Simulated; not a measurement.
# Sn3Y, PBE0: a self-consistent calculation at fixed positions

Program: an electronic-structure code (development build), plane waves with its own PAW datasets. The cell matches entry 4343790 of the Crystallography Open Database, at 1.000 times its volume per atom.

## Input

Lengths are in Å, energies in eV and positions fractional. Keys for the starting density, mixing and convergence are left out.

```yaml
crystal:
  lattice:
    - [4.665295, 0.0, 0.0]
    - [0.0, 4.665295, 0.0]
    - [0.0, 0.0, 4.665295]
  atoms:
    - { symbol: Sn, position: [0.0, 0.5, 0.5] }
    - { symbol: Sn, position: [0.5, 0.0, 0.5] }
    - { symbol: Sn, position: [0.5, 0.5, 0.0] }
    - { symbol: "Y", position: [0.0, 0.0, 0.0] }
kpoints:
  mp_grid: { grid: [2, 2, 2], shift: [0, 0, 0] }
magnetization:
  spin_polarized: false
scf:
  occupations: { method: fermi_dirac }
hamiltonian:
  pseudopotentials: { kind: paw }
  xc: pbe0
basis:
  ecutwfc: 420
```

## Result

The hybrid ran on the mesh above. Its free energy and density were then corrected to a 4×4×4 mesh, by adding the change that a PBE run showed between the two meshes.

- Free energy: -21935.4319 eV per cell, -5483.8580 eV per atom (its zero depends on the PAW datasets)
- Valence electrons: 53
- k-points at the start of the run: 4
- Spin: not polarised

Electrons near each atom are the smooth valence density's integral over a sphere (radii in Å: Sn 1.40, Y 1.40). The spheres may overlap, only waves up to 11 Å⁻¹ are summed, and the values aren't ionic charges.

| Atom | Electrons |
|---|---|
| Sn 1 | 12.22 |
| Sn 2 | 12.22 |
| Sn 3 | 12.22 |
| Y 4 | 8.81 |

Long-wave Fourier components of the smooth valence density, as its integral over the cell times exp(-iG·r), in electrons:

| h k l | d, Å | Re | Im |
|---|---|---|---|
| 0 0 1 | 4.665 | -3.23 | 0.00 |
| 0 1 0 | 4.665 | -3.23 | 0.00 |
| 1 0 0 | 4.665 | -3.23 | 0.00 |
| 0 1 1 | 3.299 | -3.11 | 0.00 |
| 0 1 -1 | 3.299 | -3.11 | 0.00 |
| 1 0 1 | 3.299 | -3.11 | 0.00 |
| 1 0 -1 | 3.299 | -3.11 | 0.00 |
| 1 1 0 | 3.299 | -3.11 | 0.00 |
| 1 -1 0 | 3.299 | -3.11 | 0.00 |
| 1 1 1 | 2.693 | 26.6 | 0.00 |
| 1 1 -1 | 2.693 | 26.6 | 0.00 |
| 1 -1 1 | 2.693 | 26.6 | 0.00 |
| 1 -1 -1 | 2.693 | 26.6 | 0.00 |
| 0 0 2 | 2.333 | 22.6 | 0.00 |

This state isn't known to be the ground state.
